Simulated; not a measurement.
# F6FeNb, r2SCAN +U with spin-orbit coupling: a self-consistent calculation at fixed positions

Program: an electronic-structure code (development build), plane waves with its own PAW datasets. The cell is strained, with displaced atoms. It was generated, and needn't be a real material.

## Input

Lengths are in Å, energies in eV and positions fractional. Keys for the starting density, mixing and convergence are left out.

```yaml
crystal:
  lattice:
    - [2.651392, 4.673691, -0.016026]
    - [-2.68011, 4.690271, 0.029548]
    - [-0.030265, -3.114497, 4.761708]
  atoms:
    - { symbol: F, position: [0.348565, 0.176593, 0.263102] }
    - { symbol: F, position: [0.735398, 0.375497, 0.281971] }
    - { symbol: F, position: [0.171692, 0.740428, 0.259962] }
    - { symbol: F, position: [0.642624, 0.830111, 0.73584] }
    - { symbol: F, position: [0.261176, 0.650025, 0.735799] }
    - { symbol: F, position: [0.840946, 0.267357, 0.748416] }
    - { symbol: Fe, position: [0.988841, 0.998222, 0.995865], spin: 4, spin_axis: [-0.84259, 0.08539, 0.53174] }
    - { symbol: Nb, position: [0.508673, 0.51138, 0.517977], spin: 1, spin_axis: [-0.84259, 0.08539, 0.53174] }
kpoints:
  mp_grid: { grid: [4, 4, 4], shift: [0.5, 0.0, 0.5] }
magnetization:
  noncollinear: true
  spin_orbit: true
scf:
  occupations: { method: gaussian, width: 0.0384 }
hamiltonian:
  pseudopotentials: { kind: paw_fr }
  xc: r2scan
  hubbard:
    projectors: all-electron-ortho-atomic
    sites: [{ species: Fe, l: d, u_eff: 6.23 }]
basis:
  ecutwfc: 500
```

## Result

- Free energy: -13905.7989 eV per cell, -1738.2249 eV per atom (its zero depends on the PAW datasets)
- Energy extrapolated to zero smearing: -13905.7989 eV per cell
- Valence electrons: 71
- k-points at the start of the run: 64
- Spin: spinor wavefunctions
- Total spin moment of the cell: about (-2.5, 0.3, 1.6) μB

Electrons near each atom are the smooth valence density's integral over a sphere (radii in Å: F 0.96, Fe 1.40, Nb 1.40). The spheres may overlap, only waves up to 11 Å⁻¹ are summed, and the values aren't ionic charges. The spin moments are the program's own, under a smooth weight round each atom that overlaps its neighbours', so an atom can show some of a neighbour's spin and they needn't add up to the total.

| Atom | Electrons | Spin moment (x, y, z), μB |
|---|---|---|
| F 1 | 6.77 | 0.01, 0.00, 0.00 |
| F 2 | 6.80 | -0.04, 0.00, 0.02 |
| F 3 | 6.80 | -0.04, 0.00, 0.03 |
| F 4 | 6.84 | 0.01, 0.00, -0.01 |
| F 5 | 6.81 | -0.05, 0.01, 0.03 |
| F 6 | 6.82 | -0.01, 0.00, 0.01 |
| Fe 7 | 15.00 | -3.03, 0.31, 1.91 |
| Nb 8 | 12.42 | 0.53, -0.06, -0.34 |

Eigenvalues of the Hubbard occupation matrices (spin and orbital together):

- Fe 7 3d: 0.01 0.02 0.04 0.06 0.99 0.99 1.00 1.00 1.00 1.00

Long-wave Fourier components of the smooth valence density, as its integral over the cell times exp(-iG·r), in electrons:

| h k l | d, Å | Re | Im |
|---|---|---|---|
| 0 0 1 | 4.766 | 0.64 | 1.42 |
| 1 1 -1 | 4.446 | 1.25 | 1.02 |
| 0 1 0 | 4.439 | 0.77 | 1.32 |
| 1 0 0 | 4.380 | 1.87 | 0.86 |
| 1 1 0 | 3.922 | 28.4 | -1.42 |
| 1 0 -1 | 3.904 | 29.7 | 0.33 |
| 0 1 -1 | 3.867 | 29.2 | -0.35 |
| 0 1 1 | 2.855 | 10.9 | -0.17 |
| 1 1 -2 | 2.837 | 9.67 | 0.63 |
| 1 0 1 | 2.809 | 10.2 | -0.09 |
| 1 2 -1 | 2.701 | 3.18 | 0.50 |
| 2 1 -1 | 2.686 | 3.04 | 0.41 |
| 1 -1 0 | 2.665 | 4.25 | 0.41 |
| 1 0 -2 | 2.446 | 7.08 | -0.30 |

This state isn't known to be the ground state.
